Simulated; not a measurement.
# Ce2Sn2W2, BLYP: a self-consistent calculation at fixed positions

Program: an electronic-structure code (development build), plane waves with its own PAW datasets. The cell is a known structure type with other elements put in, then strained and with its atoms displaced. It was generated, and needn't be a real material.

## Input

Lengths are in Å, energies in eV and positions fractional. Keys for the starting density, mixing and convergence are left out.

```yaml
crystal:
  lattice:
    - [2.312843, 4.006452, -0.000209]
    - [-2.313374, 4.006759, -0.000285]
    - [0.000124, -0.000466, 7.551289]
  atoms:
    - { symbol: Ce, position: [0.97571, 0.026581, 0.004131] }
    - { symbol: Ce, position: [0.917514, 0.028521, 0.493254] }
    - { symbol: Sn, position: [0.725099, 0.602258, 0.795915] }
    - { symbol: Sn, position: [0.357533, 0.280542, 0.296164] }
    - { symbol: W, position: [0.703984, 0.630019, 0.212526] }
    - { symbol: W, position: [0.328377, 0.323284, 0.703764] }
kpoints:
  mp_grid: { grid: [5, 5, 3], shift: [0.0, 0.0, 0.5] }
magnetization:
  spin_polarized: false
scf:
  occupations: { method: cold, width: 0.2181 }
  lower_state_search: "off"
hamiltonian:
  pseudopotentials: { kind: paw }
  xc: blyp
basis:
  ecutwfc: 420
```

## Result

- Free energy: -46084.5023 eV per cell, -7680.7504 eV per atom (its zero depends on the PAW datasets)
- Energy extrapolated to zero smearing: -46084.5006 eV per cell
- Valence electrons: 80
- k-points at the start of the run: 38
- Spin: not polarised

Electrons near each atom are the smooth valence density's integral over a sphere (radii in Å: Ce 1.40, Sn 1.40, W 1.40). The spheres may overlap, only waves up to 11 Å⁻¹ are summed, and the values aren't ionic charges.

| Atom | Electrons |
|---|---|
| Ce 1 | 9.52 |
| Ce 2 | 9.57 |
| Sn 3 | 12.66 |
| Sn 4 | 12.68 |
| W 5 | 12.50 |
| W 6 | 12.49 |

Long-wave Fourier components of the smooth valence density, as its integral over the cell times exp(-iG·r), in electrons:

| h k l | d, Å | Re | Im |
|---|---|---|---|
| 0 0 1 | 7.551 | -0.68 | -0.87 |
| 0 1 0 | 4.007 | -7.50 | -7.89 |
| 1 1 0 | 4.007 | -8.47 | 0.48 |
| 1 0 0 | 4.006 | -2.54 | 7.34 |
| 0 0 2 | 3.776 | -19.5 | 1.61 |
| 0 1 -1 | 3.539 | -1.37 | 11.8 |
| 1 1 -1 | 3.539 | 0.55 | -11.0 |
| 0 1 1 | 3.539 | -2.48 | 4.28 |
| 1 1 1 | 3.539 | 1.92 | -9.63 |
| 1 0 -1 | 3.539 | 2.74 | 4.59 |
| 1 0 1 | 3.539 | 2.49 | 9.13 |
| 1 1 -2 | 2.748 | 20.0 | 3.44 |
| 0 1 -2 | 2.748 | 19.8 | 1.96 |
| 1 0 -2 | 2.748 | 17.6 | 1.00 |

This state isn't known to be the ground state.
